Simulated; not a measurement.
# IrCo, PBEsol: a self-consistent calculation at fixed positions

Program: an electronic-structure code (development build), plane waves with its own PAW datasets. The cell is a known structure type with other elements put in, then strained and with its atoms displaced. It was generated, and needn't be a real material.

## Input

Lengths are in Å, energies in eV and positions fractional. Keys for the starting density, mixing and convergence are left out.

```yaml
crystal:
  lattice:
    - [2.938858, 0.026528, 0.027306]
    - [0.026528, 3.047599, 0.011075]
    - [0.027306, 0.011075, 2.985392]
  atoms:
    - { symbol: Ir, position: [0.482926, 0.438804, 0.500871] }
    - { symbol: Co, position: [0.945895, 0.005392, 0.960771] }
kpoints:
  mp_grid: { grid: [6, 6, 6], shift: [0.0, 0.0, 0.0] }
magnetization:
  spin_polarized: false
scf:
  occupations: { method: fermi_dirac }
  lower_state_search: "off"
hamiltonian:
  pseudopotentials: { kind: paw }
  xc: pbesol
basis:
  ecutwfc: 420
```

## Result

- Free energy: -16891.1338 eV per cell, -8445.5669 eV per atom (its zero depends on the PAW datasets)
- Energy extrapolated to zero smearing: -16891.0620 eV per cell
- Valence electrons: 34
- k-points at the start of the run: 112
- Spin: not polarised

Electrons near each atom are the smooth valence density's integral over a sphere (radii in Å: Ir 1.40, Co 1.39). The spheres may overlap, only waves up to 11 Å⁻¹ are summed, and the values aren't ionic charges.

| Atom | Electrons |
|---|---|
| Ir 1 | 16.02 |
| Co 2 | 17.07 |

Long-wave Fourier components of the smooth valence density, as its integral over the cell times exp(-iG·r), in electrons:

| h k l | d, Å | Re | Im |
|---|---|---|---|
| 0 1 0 | 3.047 | 3.38 | -4.24 |
| 0 0 1 | 2.985 | 2.33 | 3.14 |
| 1 0 0 | 2.938 | 2.10 | 3.14 |
| 0 1 1 | 2.140 | 15.7 | 4.47 |
| 1 1 0 | 2.134 | 15.2 | 6.01 |
| 0 1 -1 | 2.125 | 15.4 | -0.40 |
| 1 0 1 | 2.113 | 14.5 | 6.16 |
| 1 -1 0 | 2.097 | 15.1 | 1.95 |
| 1 0 -1 | 2.075 | 15.8 | 1.59 |
| 1 1 1 | 1.751 | 3.34 | 2.40 |
| 1 -1 1 | 1.722 | 2.73 | 5.96 |
| 1 1 -1 | 1.721 | 4.59 | -1.49 |
| 1 -1 -1 | 1.709 | 4.20 | 2.14 |
| 0 2 0 | 1.524 | 9.37 | 1.60 |

This state isn't known to be the ground state.
